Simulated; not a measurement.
# Cu4Ge2O8, PBEsol: a self-consistent calculation at fixed positions

Program: an electronic-structure code (development build), plane waves with its own PAW datasets. The cell is a known structure type with other elements put in, at an estimated volume. It was generated, and needn't be a real material.

## Input

Lengths are in Å, energies in eV and positions fractional. Keys for the starting density, mixing and convergence are left out.

```yaml
crystal:
  lattice:
    - [0.0, 4.0751482, 4.0751482]
    - [4.0751482, 0.0, 4.0751482]
    - [4.0751482, 4.0751482, 0.0]
  atoms:
    - { symbol: Cu, position: [0.0, 0.0, 0.0] }
    - { symbol: Cu, position: [0.5, 0.0, 0.0] }
    - { symbol: Cu, position: [0.0, 0.0, 0.5] }
    - { symbol: Cu, position: [0.0, 0.5, 0.0] }
    - { symbol: Ge, position: [0.625, 0.625, 0.625] }
    - { symbol: Ge, position: [0.375, 0.375, 0.375] }
    - { symbol: O, position: [0.7498, 0.7498, 0.2506] }
    - { symbol: O, position: [0.2502, 0.7494, 0.2502] }
    - { symbol: O, position: [0.7498, 0.7498, 0.7498] }
    - { symbol: O, position: [0.7494, 0.2502, 0.2502] }
    - { symbol: O, position: [0.7498, 0.2506, 0.7498] }
    - { symbol: O, position: [0.2502, 0.2502, 0.7494] }
    - { symbol: O, position: [0.2506, 0.7498, 0.7498] }
    - { symbol: O, position: [0.2502, 0.2502, 0.2502] }
kpoints:
  mp_grid: { grid: [4, 4, 4], shift: [0.0, 0.0, 0.0] }
magnetization:
  spin_polarized: false
scf:
  occupations: { method: gaussian, width: 0.2277 }
  lower_state_search: "off"
hamiltonian:
  pseudopotentials: { kind: paw }
  xc: pbesol
basis:
  ecutwfc: 420
```

## Result

- Free energy: -39341.2485 eV per cell, -2810.0892 eV per atom (its zero depends on the PAW datasets)
- Energy extrapolated to zero smearing: -39341.0282 eV per cell
- Valence electrons: 152
- k-points at the start of the run: 8
- Spin: not polarised

Electrons near each atom are the smooth valence density's integral over a sphere (radii in Å: Cu 1.40, Ge 1.40, O 0.95). The spheres may overlap, only waves up to 11 Å⁻¹ are summed, and the values aren't ionic charges.

| Atom | Electrons |
|---|---|
| Cu 1 | 18.99 |
| Cu 2 | 18.99 |
| Cu 3 | 18.99 |
| Cu 4 | 18.99 |
| Ge 5 | 14.99 |
| Ge 6 | 14.99 |
| O 7 | 5.77 |
| O 8 | 5.77 |
| O 9 | 5.77 |
| O 10 | 5.77 |
| O 11 | 5.77 |
| O 12 | 5.77 |
| O 13 | 5.77 |
| O 14 | 5.77 |

Long-wave Fourier components of the smooth valence density, as the integral over the cell of the density times exp(-iG·r), in electrons:

| h k l | d, Å | Re | Im |
|---|---|---|---|
| 0 0 1 | 4.706 | 17.1 | 0.00 |
| 0 1 0 | 4.706 | 17.1 | 0.00 |
| 1 0 0 | 4.706 | 17.1 | 0.00 |
| 1 1 1 | 4.706 | -17.1 | 0.00 |
| 0 1 -1 | 2.882 | 18.5 | 0.00 |
| 1 0 -1 | 2.882 | 18.5 | 0.00 |
| 1 1 2 | 2.882 | -18.5 | 0.00 |
| 1 2 1 | 2.882 | -18.5 | 0.00 |
| 1 -1 0 | 2.882 | 18.5 | 0.00 |
| 2 1 1 | 2.882 | -18.5 | 0.00 |
| 1 1 -1 | 2.457 | -38.2 | 0.00 |
| 1 2 0 | 2.457 | 38.2 | 0.00 |
| 2 1 0 | 2.457 | 38.2 | 0.00 |
| 2 2 1 | 2.457 | 38.2 | 0.00 |

This state isn't known to be the ground state.
